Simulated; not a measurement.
# Ni2O8Cl2Co2, PBE +U: a self-consistent calculation at fixed positions

Program: an electronic-structure code (development build), plane waves with its own PAW datasets. The cell is a known structure type with other elements put in, at an estimated volume. It was generated, and needn't be a real material.

## Input

Lengths are in Å, energies in eV and positions fractional. Keys for the starting density, mixing and convergence are left out.

```yaml
crystal:
  lattice:
    - [6.50016593, 0.0, 0.0]
    - [0.0, 6.50016593, 0.0]
    - [0.0, 0.0, 4.94807593]
  atoms:
    - { symbol: Ni, position: [0.75, 0.25, 0.0] }
    - { symbol: Ni, position: [0.25, 0.75, 0.0] }
    - { symbol: O, position: [0.25, 0.9608, 0.2067] }
    - { symbol: O, position: [0.5392, 0.25, 0.2067] }
    - { symbol: O, position: [0.25, 0.5392, 0.2067] }
    - { symbol: O, position: [0.9608, 0.25, 0.2067] }
    - { symbol: O, position: [0.75, 0.0392, 0.7933] }
    - { symbol: O, position: [0.0392, 0.75, 0.7933] }
    - { symbol: O, position: [0.75, 0.4608, 0.7933] }
    - { symbol: O, position: [0.4608, 0.75, 0.7933] }
    - { symbol: Cl, position: [0.25, 0.25, 0.7091] }
    - { symbol: Cl, position: [0.75, 0.75, 0.2909] }
    - { symbol: Co, position: [0.25, 0.25, 0.2704] }
    - { symbol: Co, position: [0.75, 0.75, 0.7296] }
kpoints:
  mp_grid: { grid: [3, 3, 4], shift: [0.0, 0.0, 0.5] }
magnetization:
  spin_polarized: true
scf:
  occupations: { method: fermi_dirac }
hamiltonian:
  pseudopotentials: { kind: paw }
  xc: pbe
  hubbard:
    projectors: all-electron-ortho-atomic
    sites:
      - { species: Co, l: d, u: 3.22, j: 0.95 }
      - { species: Ni, l: d, u: 4.62, j: 0.42 }
basis:
  ecutwfc: 420
```

## Result

- Free energy: -28604.7431 eV per cell, -2043.1959 eV per atom (its zero depends on the PAW datasets)
- Energy extrapolated to zero smearing: -28604.6050 eV per cell
- Valence electrons: 132
- k-points at the start of the run: 6
- Spin: collinear
- Total spin moment of the cell: about 7.8 μB

Electrons near each atom are the smooth valence density's integral over a sphere (radii in Å: Ni 1.38, O 0.95, Cl 1.28, Co 1.39). The spheres may overlap, only waves up to 11 Å⁻¹ are summed, and the values aren't ionic charges. The spin moments are the program's own, from other spheres that don't overlap.

| Atom | Electrons | Spin moment, μB |
|---|---|---|
| Ni 1 | 19.68 | -0.90 |
| Ni 2 | 19.68 | -0.90 |
| O 3 | 5.55 | 0.37 |
| O 4 | 5.55 | 0.37 |
| O 5 | 5.55 | 0.37 |
| O 6 | 5.55 | 0.37 |
| O 7 | 5.55 | 0.37 |
| O 8 | 5.55 | 0.37 |
| O 9 | 5.55 | 0.37 |
| O 10 | 5.55 | 0.37 |
| Cl 11 | 6.18 | 0.25 |
| Cl 12 | 6.18 | 0.25 |
| Co 13 | 17.18 | 2.61 |
| Co 14 | 17.18 | 2.61 |

Long-wave Fourier components of the smooth valence density, as its integral over the cell times exp(-iG·r), in electrons:

| h k l | d, Å | Re | Im |
|---|---|---|---|
| 0 0 1 | 4.948 | 36.3 | 0.00 |
| 1 1 0 | 4.596 | 2.05 | 0.00 |
| 1 -1 0 | 4.596 | -2.05 | 0.00 |
| 0 1 1 | 3.937 | -32.8 | 0.00 |
| 0 1 -1 | 3.937 | 32.8 | 0.00 |
| 1 0 1 | 3.937 | -32.8 | 0.00 |
| 1 0 -1 | 3.937 | 32.8 | 0.00 |
| 1 1 1 | 3.368 | 35.8 | 0.00 |
| 1 1 -1 | 3.368 | 35.8 | 0.00 |
| 1 -1 1 | 3.368 | -35.8 | 0.00 |
| 1 -1 -1 | 3.368 | -35.8 | 0.00 |
| 0 2 0 | 3.250 | -62.9 | 0.00 |
| 2 0 0 | 3.250 | -62.9 | 0.00 |
| 0 2 1 | 2.716 | -21.3 | 0.00 |

This state isn't known to be the ground state.
